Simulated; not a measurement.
# Sn2Mg4, PBE: a self-consistent calculation at fixed positions

Program: an electronic-structure code (development build), plane waves with its own PAW datasets. The cell is strained, with displaced atoms. It was generated, and needn't be a real material.

## Input

Lengths are in Å, energies in eV and positions fractional. Keys for the starting density, mixing and convergence are left out.

```yaml
crystal:
  lattice:
    - [-0.018419, 3.439597, 3.400564]
    - [3.391943, 0.029911, 3.352234]
    - [3.397287, 3.396611, 0.024567]
  atoms:
    - { symbol: Sn, position: [0.014584, 0.989927, 0.011566] }
    - { symbol: Sn, position: [0.264216, 0.241568, 0.256466] }
    - { symbol: Mg, position: [0.60089, 0.651053, 0.630133] }
    - { symbol: Mg, position: [0.13324, 0.628556, 0.617217] }
    - { symbol: Mg, position: [0.630587, 0.623526, 0.133219] }
    - { symbol: Mg, position: [0.643748, 0.12749, 0.602585] }
kpoints:
  mp_grid: { grid: [5, 5, 5], shift: [0.0, 0.0, 0.0] }
magnetization:
  spin_polarized: false
scf:
  occupations: { method: tetrahedron }
  lower_state_search: "off"
hamiltonian:
  pseudopotentials: { kind: paw }
  xc: pbe
basis:
  ecutwfc: 420
```

## Result

- Free energy: -19732.7030 eV per cell, -3288.7838 eV per atom (its zero depends on the PAW datasets)
- Valence electrons: 68
- k-points at the start of the run: 63
- Spin: not polarised

Electrons near each atom are the smooth valence density's integral over a sphere (radii in Å: Sn 1.40, Mg 1.40). The spheres may overlap, only waves up to 11 Å⁻¹ are summed, and the values aren't ionic charges.

| Atom | Electrons |
|---|---|
| Sn 1 | 12.84 |
| Sn 2 | 12.85 |
| Mg 3 | 9.97 |
| Mg 4 | 9.96 |
| Mg 5 | 9.96 |
| Mg 6 | 9.97 |

Long-wave Fourier components of the smooth valence density, as its integral over the cell times exp(-iG·r), in electrons:

| h k l | d, Å | Re | Im |
|---|---|---|---|
| 1 0 0 | 3.957 | -2.47 | 0.08 |
| 1 1 1 | 3.929 | -0.92 | -2.09 |
| 0 0 1 | 3.890 | -2.94 | -0.57 |
| 0 1 0 | 3.882 | 0.11 | 2.86 |
| 0 1 1 | 3.404 | -1.90 | -0.12 |
| 1 0 1 | 3.402 | 1.72 | -0.28 |
| 1 1 0 | 3.364 | 1.28 | -0.01 |
| 2 1 1 | 2.418 | 13.1 | -3.98 |
| 1 -1 0 | 2.411 | 12.8 | 0.59 |
| 1 1 2 | 2.402 | 13.1 | 0.49 |
| 1 0 -1 | 2.401 | 12.9 | -0.37 |
| 1 2 1 | 2.384 | 13.2 | 0.22 |
| 0 1 -1 | 2.367 | 12.9 | 0.80 |
| 2 0 1 | 2.065 | 13.5 | 12.9 |

This state isn't known to be the ground state.
